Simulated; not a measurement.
# Pd8TbSn6, a composed functional: a self-consistent calculation at fixed positions

Program: an electronic-structure code (development build), plane waves with its own PAW datasets. The system is an isolated atom, molecule or cluster in a periodic box.

## Input

Lengths are in Å, energies in eV and positions fractional. Keys for the starting density, mixing and convergence are left out.

```yaml
crystal:
  lattice:
    - [17.293874, 0.0, 0.0]
    - [0.0, 17.846467, 0.0]
    - [0.0, 0.0, 17.551483]
  atoms:
    - { symbol: Pd, position: [0.559274885, 0.524315334, 0.658533433] }
    - { symbol: Pd, position: [0.601143852, 0.390132634, 0.423497507] }
    - { symbol: Pd, position: [0.344485547, 0.440330694, 0.511649116] }
    - { symbol: Pd, position: [0.49829079, 0.354873463, 0.591319476] }
    - { symbol: Pd, position: [0.503394802, 0.636869396, 0.412152081] }
    - { symbol: Tb, position: [0.496342774, 0.496133237, 0.500752845] }
    - { symbol: Sn, position: [0.657405329, 0.42022581, 0.581968602] }
    - { symbol: Pd, position: [0.656979169, 0.557323068, 0.49111883] }
    - { symbol: Sn, position: [0.395219464, 0.4673358, 0.662433699] }
    - { symbol: Pd, position: [0.399877933, 0.605933739, 0.577370462] }
    - { symbol: Sn, position: [0.554010995, 0.668013317, 0.569035345] }
    - { symbol: Sn, position: [0.441280927, 0.331986683, 0.428925403] }
    - { symbol: Pd, position: [0.439786367, 0.469197918, 0.345648813] }
    - { symbol: Sn, position: [0.602119978, 0.530506906, 0.337566301] }
    - { symbol: Sn, position: [0.342594671, 0.580203735, 0.422862782] }
kpoints:
  mp_grid: { grid: [1, 1, 1], shift: [0.0, 0.0, 0.0] }
magnetization:
  spin_polarized: false
scf:
  occupations: { method: fermi_dirac }
  lower_state_search: "off"
hamiltonian:
  pseudopotentials: { kind: paw }
  xc:
    exchange: { pbe: { weight: 1.0, kappa: 1.029, mu: 0.2338 } }
    correlation: pbe
total_charge: -1
basis:
  ecutwfc: 420
```

## Result

- Free energy: -102100.1413 eV per cell, -6806.6761 eV per atom (its zero depends on the PAW datasets)
- Energy extrapolated to zero smearing: -102099.5125 eV per cell
- Valence electrons: 248
- k-points at the start of the run: 1
- Spin: not polarised

Electrons near each atom are the smooth valence density's integral over a sphere (radii in Å: Pd 1.40, Tb 1.40, Sn 1.40). The spheres may overlap, only waves up to 11 Å⁻¹ are summed, and the values aren't ionic charges.

| Atom | Electrons |
|---|---|
| Pd 1 | 17.07 |
| Pd 2 | 17.08 |
| Pd 3 | 17.13 |
| Pd 4 | 17.06 |
| Pd 5 | 17.09 |
| Tb 6 | 16.93 |
| Sn 7 | 12.07 |
| Pd 8 | 17.08 |
| Sn 9 | 12.08 |
| Pd 10 | 17.11 |
| Sn 11 | 12.06 |
| Sn 12 | 12.07 |
| Pd 13 | 17.09 |
| Sn 14 | 12.07 |
| Sn 15 | 12.07 |

Long-wave Fourier components of the smooth valence density, as its integral over the cell times exp(-iG·r), in electrons:

| h k l | d, Å | Re | Im |
|---|---|---|---|
| 0 1 0 | 17.846 | -202 | -2.49 |
| 0 0 1 | 17.552 | -199 | 1.28 |
| 1 0 0 | 17.294 | -199 | -0.71 |
| 0 1 1 | 12.514 | 161 | 0.74 |
| 0 1 -1 | 12.514 | 159 | 2.66 |
| 1 1 0 | 12.419 | 159 | 2.66 |
| 1 -1 0 | 12.419 | 160 | -1.48 |
| 1 0 1 | 12.319 | 158 | -0.14 |
| 1 0 -1 | 12.319 | 157 | 1.76 |
| 1 1 1 | 10.138 | -125 | -1.23 |
| 1 1 -1 | 10.138 | -123 | -3.00 |
| 1 -1 1 | 10.138 | -126 | 1.03 |
| 1 -1 -1 | 10.138 | -123 | 0.37 |
| 0 2 0 | 8.923 | 100 | 2.66 |

This state isn't known to be the ground state.
